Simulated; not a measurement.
# O8Ta2Lu2, a composed functional: a self-consistent calculation at fixed positions

Program: an electronic-structure code (development build), plane waves with its own PAW datasets. The cell matches entry 1530904 of the Crystallography Open Database, at 1.036 times its volume per atom.

## Input

Lengths are in Å, energies in eV and positions fractional. Keys for the starting density, mixing and convergence are left out.

```yaml
crystal:
  lattice:
    - [5.301692, 0.0, 0.0]
    - [0.0, 5.487858, 0.0]
    - [-0.542462, 0.0, 5.092791]
  atoms:
    - { symbol: O, position: [0.0995, 0.0844, 0.2505] }
    - { symbol: O, position: [0.4005, 0.0844, 0.7495] }
    - { symbol: O, position: [0.9005, 0.9156, 0.7495] }
    - { symbol: O, position: [0.5995, 0.9156, 0.2505] }
    - { symbol: O, position: [0.5018, 0.433, 0.2704] }
    - { symbol: O, position: [0.9982, 0.433, 0.7296] }
    - { symbol: O, position: [0.4982, 0.567, 0.7296] }
    - { symbol: O, position: [0.0018, 0.567, 0.2704] }
    - { symbol: Ta, position: [0.25, 0.3038, 0.0] }
    - { symbol: Ta, position: [0.75, 0.6962, 0.0] }
    - { symbol: Lu, position: [0.25, 0.7681, 0.5] }
    - { symbol: Lu, position: [0.75, 0.2319, 0.5] }
kpoints:
  mp_grid: { grid: [4, 4, 4], shift: [0.0, 0.5, 0.0] }
magnetization:
  spin_polarized: false
scf:
  occupations: { method: fermi_dirac, width: 0.0798 }
  lower_state_search: "off"
hamiltonian:
  pseudopotentials: { kind: paw }
  xc: { exchange: r2scan, correlation: pbesol }
basis:
  ecutwfc: 500
```

## Result

- Free energy: -54001.5679 eV per cell, -4500.1307 eV per atom (its zero depends on the PAW datasets)
- Energy extrapolated to zero smearing: -54001.5679 eV per cell
- Valence electrons: 124
- k-points at the start of the run: 20
- Spin: not polarised

Electrons near each atom are the smooth valence density's integral over a sphere (radii in Å: O 0.95, Ta 1.40, Lu 1.40). The spheres may overlap, only waves up to 11 Å⁻¹ are summed, and the values aren't ionic charges.

| Atom | Electrons |
|---|---|
| O 1 | 5.75 |
| O 2 | 5.75 |
| O 3 | 5.75 |
| O 4 | 5.75 |
| O 5 | 5.87 |
| O 6 | 5.87 |
| O 7 | 5.87 |
| O 8 | 5.87 |
| Ta 9 | 11.46 |
| Ta 10 | 11.46 |
| Lu 11 | 23.24 |
| Lu 12 | 23.24 |

Long-wave Fourier components of the smooth valence density, as its integral over the cell times exp(-iG·r), in electrons:

| h k l | d, Å | Re | Im |
|---|---|---|---|
| 0 1 0 | 5.488 | -2.60 | 0.00 |
| 0 0 1 | 5.093 | -26.3 | 0.00 |
| 1 1 0 | 3.802 | 17.2 | 0.00 |
| 1 -1 0 | 3.802 | -17.2 | 0.00 |
| 0 1 1 | 3.733 | -7.14 | 0.00 |
| 0 1 -1 | 3.733 | -7.14 | 0.00 |
| 1 1 -1 | 3.165 | -47.9 | 0.00 |
| 1 -1 -1 | 3.165 | 47.9 | 0.00 |
| 1 1 1 | 2.941 | -45.6 | 0.00 |
| 1 -1 1 | 2.941 | 45.6 | 0.00 |
| 0 2 0 | 2.744 | -21.1 | 0.00 |
| 2 0 0 | 2.636 | -20.9 | 0.00 |
| 0 0 2 | 2.546 | 9.60 | 0.00 |
| 2 0 -1 | 2.449 | 33.6 | 0.00 |

This state isn't known to be the ground state.
